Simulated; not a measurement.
# Fe4Na4N4, LDA +U: a self-consistent calculation at fixed positions

Program: an electronic-structure code (development build), plane waves with its own PAW datasets. The cell is a known structure type with other elements put in, at an estimated volume. It was generated, and needn't be a real material.

## Input

Lengths are in Å, energies in eV and positions fractional. Keys for the starting density, mixing and convergence are left out.

```yaml
crystal:
  lattice:
    - [0.0, 5.19930331, 0.0]
    - [-1.50091228, 2.59965166, 9.81671888]
    - [1.50091228, 2.59965166, 9.81671888]
  symmetry: { detect: false, time_reversal: true }
  atoms:
    - { symbol: Fe, position: [0.49998, 0.50002, 0.50002], spin: 4.0 }
    - { symbol: Fe, position: [0.99998, 2.0e-05, 2.0e-05], spin: 4.0 }
    - { symbol: Fe, position: [0.24998, 0.75002, 0.75002], spin: -4.0 }
    - { symbol: Fe, position: [0.74998, 0.25002, 0.25002], spin: 4.0 }
    - { symbol: Na, position: [0.21005, 0.12335, 0.12325] }
    - { symbol: Na, position: [0.71005, 0.62335, 0.62325] }
    - { symbol: Na, position: [0.29335, 0.37335, 0.37325] }
    - { symbol: Na, position: [0.79335, 0.87335, 0.87325] }
    - { symbol: "N", position: [0.11765, 0.54895, 0.54905] }
    - { symbol: "N", position: [0.61765, 0.04895, 0.04905] }
    - { symbol: "N", position: [0.03435, 0.29895, 0.29905] }
    - { symbol: "N", position: [0.53435, 0.79895, 0.79905] }
kpoints:
  mp_grid: { grid: [4, 6, 6], shift: [0.5, 0.5, 0.5] }
magnetization:
  spin_polarized: true
scf:
  occupations: { method: fermi_dirac, width: 0.0668 }
  lower_state_search: standard
hamiltonian:
  pseudopotentials: { kind: paw }
  xc: lda
  hubbard:
    projectors: all-electron-ortho-atomic
    sites: [{ species: Fe, l: d, u_eff: 1.43 }]
    double_counting: amf
basis:
  ecutwfc: 420
```

## Result

- Free energy: -25039.7355 eV per cell, -2086.6446 eV per atom (its zero depends on the PAW datasets)
- Energy extrapolated to zero smearing: -25039.6802 eV per cell
- Valence electrons: 120
- k-points at the start of the run: 72
- Spin: collinear
- Total spin moment of the cell: about 0.0 μB

Electrons near each atom are the smooth valence density's integral over a sphere (radii in Å: Fe 1.40, Na 1.40, N 1.02). The spheres may overlap, only waves up to 11 Å⁻¹ are summed, and the values aren't ionic charges. The spin moments are the program's own, from other spheres that don't overlap.

| Atom | Electrons | Spin moment, μB |
|---|---|---|
| Fe 1 | 15.87 | 1.86 |
| Fe 2 | 15.87 | -1.86 |
| Fe 3 | 15.87 | -1.86 |
| Fe 4 | 15.87 | 1.86 |
| Na 5 | 8.65 | 0.00 |
| Na 6 | 8.65 | 0.00 |
| Na 7 | 8.65 | 0.00 |
| Na 8 | 8.65 | 0.00 |
| N 9 | 4.78 | -0.01 |
| N 10 | 4.78 | 0.01 |
| N 11 | 4.78 | -0.01 |
| N 12 | 4.78 | 0.01 |

Long-wave Fourier components of the smooth valence density, as its integral over the cell times exp(-iG·r), in electrons:

| h k l | d, Å | Re | Im |
|---|---|---|---|
| 0 2 2 | 4.908 | 30.0 | -17.9 |
| 1 0 1 | 2.600 | 23.2 | 0.00 |
| 1 1 0 | 2.600 | 23.2 | 0.00 |
| 2 1 1 | 2.600 | 23.2 | 0.00 |
| 1 1 2 | 2.513 | -15.5 | 7.52 |
| 1 2 1 | 2.513 | -15.5 | 7.53 |
| 1 0 -1 | 2.513 | 15.5 | 7.52 |
| 1 -1 0 | 2.513 | 15.5 | 7.53 |
| 2 2 2 | 2.513 | 15.5 | -7.51 |
| 2 0 0 | 2.513 | -15.5 | -7.51 |
| 0 4 4 | 2.454 | 54.8 | -4.74 |
| 1 2 3 | 2.297 | 48.0 | 5.17 |
| 1 3 2 | 2.297 | 48.0 | 5.16 |
| 1 -2 -1 | 2.297 | 48.0 | -5.16 |

This state isn't known to be the ground state.
